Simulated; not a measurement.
# O4Zr2, B3LYP: a self-consistent calculation at fixed positions

Program: an electronic-structure code (development build), plane waves with its own PAW datasets. The cell is strained, with displaced atoms. It was generated, and needn't be a real material.

## Input

Lengths are in Å, energies in eV and positions fractional. Keys for the starting density, mixing and convergence are left out.

```yaml
crystal:
  lattice:
    - [3.61910835, 0.02359903, 0.07336408]
    - [0.02359903, 3.54892918, 0.0115604]
    - [0.10584595, 0.01667876, 5.19671076]
  atoms:
    - { symbol: O, position: [0.99746268, 0.49640809, 0.04755348] }
    - { symbol: O, position: [0.99997413, 0.4970614, 0.545417] }
    - { symbol: O, position: [0.49665919, 0.00311909, 0.45242135] }
    - { symbol: O, position: [0.49356682, 0.00376093, 0.95569445] }
    - { symbol: Zr, position: [0.00685158, 0.99701298, 0.00019605] }
    - { symbol: Zr, position: [0.50093173, 0.49968505, 0.49440644] }
kpoints:
  mp_grid: { grid: [3, 3, 2], shift: [0, 0, 0] }
magnetization:
  spin_polarized: false
scf:
  occupations: { method: fermi_dirac, width: 0.0669 }
hamiltonian:
  pseudopotentials: { kind: paw }
  xc: b3lyp
total_charge: 2
basis:
  ecutwfc: 420
```

## Result

The hybrid ran on the mesh above. Its free energy and density were then corrected to a 5×5×4 mesh, by adding the change that a BLYP run showed between the two meshes.

- Free energy: -10690.4537 eV per cell, -1781.7423 eV per atom (its zero depends on the PAW datasets)
- Valence electrons: 46
- k-points at the start of the run: 10
- Spin: not polarised

Electrons near each atom are the smooth valence density's integral over a sphere (radii in Å: O 0.95, Zr 1.40). The spheres may overlap, only waves up to 11 Å⁻¹ are summed, and the values aren't ionic charges.

| Atom | Electrons |
|---|---|
| O 1 | 5.87 |
| O 2 | 5.84 |
| O 3 | 5.87 |
| O 4 | 5.84 |
| Zr 5 | 11.51 |
| Zr 6 | 11.48 |

Long-wave Fourier components of the smooth valence density, as its integral over the cell times exp(-iG·r), in electrons:

| h k l | d, Å | Re | Im |
|---|---|---|---|
| 0 0 1 | 5.193 | 0.01 | -0.48 |
| 1 0 0 | 3.617 | 0.03 | -0.48 |
| 0 1 0 | 3.549 | -0.02 | -0.30 |
| 1 0 1 | 3.026 | 11.6 | -0.08 |
| 0 1 1 | 2.938 | 11.4 | 0.25 |
| 0 1 -1 | 2.922 | 11.3 | -0.08 |
| 1 0 -1 | 2.913 | 11.1 | -0.53 |
| 0 0 2 | 2.597 | 23.9 | 0.29 |
| 1 1 0 | 2.550 | -6.57 | -0.44 |
| 1 -1 0 | 2.517 | -6.55 | -0.65 |
| 1 1 1 | 2.319 | 0.00 | -0.26 |
| 1 -1 1 | 2.286 | 0.01 | -0.38 |
| 1 1 -1 | 2.259 | 0.00 | -0.18 |
| 1 -1 -1 | 2.244 | -0.02 | -0.31 |

This state isn't known to be the ground state.
